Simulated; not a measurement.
# Yb2In2S4O2, r2SCAN: a self-consistent calculation at fixed positions

Program: an electronic-structure code (development build), plane waves with its own PAW datasets. The cell is a known structure type with other elements put in, at an estimated volume. It was generated, and needn't be a real material.

## Input

Lengths are in Å, energies in eV and positions fractional. Keys for the starting density, mixing and convergence are left out.

```yaml
crystal:
  lattice:
    - [3.91719986, 0.0, 0.0]
    - [0.0, 3.92368515, 0.0]
    - [0.0, 0.0, 12.46101127]
  atoms:
    - { symbol: Yb, position: [0.25, 0.25, 0.09592] }
    - { symbol: Yb, position: [0.75, 0.75, 0.90408] }
    - { symbol: In, position: [0.25, 0.25, 0.60866] }
    - { symbol: In, position: [0.75, 0.75, 0.39134] }
    - { symbol: S, position: [0.25, 0.25, 0.4122] }
    - { symbol: S, position: [0.75, 0.75, 0.5878] }
    - { symbol: S, position: [0.25, 0.25, 0.7943] }
    - { symbol: S, position: [0.75, 0.75, 0.2057] }
    - { symbol: O, position: [0.75, 0.25, 0.0] }
    - { symbol: O, position: [0.25, 0.75, 0.0] }
kpoints:
  mp_grid: { grid: [5, 5, 2], shift: [0.5, 0.5, 0.5] }
magnetization:
  spin_polarized: false
scf:
  occupations: { method: fermi_dirac }
  lower_state_search: standard
hamiltonian:
  pseudopotentials: { kind: paw }
  xc: r2scan
basis:
  ecutwfc: 500
```

## Result

- Free energy: -43607.9245 eV per cell, -4360.7925 eV per atom (its zero depends on the PAW datasets)
- Energy extrapolated to zero smearing: -43607.6933 eV per cell
- Valence electrons: 110
- k-points at the start of the run: 9
- Spin: not polarised

Electrons near each atom are the smooth valence density's integral over a sphere (radii in Å: Yb 1.40, In 1.40, S 1.32, O 0.95). The spheres may overlap, only waves up to 11 Å⁻¹ are summed, and the values aren't ionic charges.

| Atom | Electrons |
|---|---|
| Yb 1 | 21.94 |
| Yb 2 | 21.94 |
| In 3 | 11.49 |
| In 4 | 11.49 |
| S 5 | 5.41 |
| S 6 | 5.41 |
| S 7 | 5.39 |
| S 8 | 5.39 |
| O 9 | 5.69 |
| O 10 | 5.69 |

Long-wave Fourier components of the smooth valence density, as its integral over the cell times exp(-iG·r), in electrons:

| h k l | d, Å | Re | Im |
|---|---|---|---|
| 0 0 1 | 12.461 | 24.3 | 0.00 |
| 0 0 2 | 6.231 | 27.2 | 0.00 |
| 0 0 3 | 4.154 | 4.96 | 0.00 |
| 0 1 1 | 3.743 | -6.30 | 0.00 |
| 0 1 -1 | 3.743 | 6.30 | 0.00 |
| 1 0 1 | 3.737 | -6.30 | 0.00 |
| 1 0 -1 | 3.737 | 6.30 | 0.00 |
| 0 1 2 | 3.320 | -39.4 | 0.00 |
| 0 1 -2 | 3.320 | 39.4 | 0.00 |
| 1 0 2 | 3.316 | -39.4 | 0.00 |
| 1 0 -2 | 3.316 | 39.4 | 0.00 |
| 0 0 4 | 3.115 | -30.3 | 0.00 |
| 0 1 3 | 2.852 | -26.3 | 0.00 |
| 0 1 -3 | 2.852 | 26.3 | 0.00 |

This state isn't known to be the ground state.
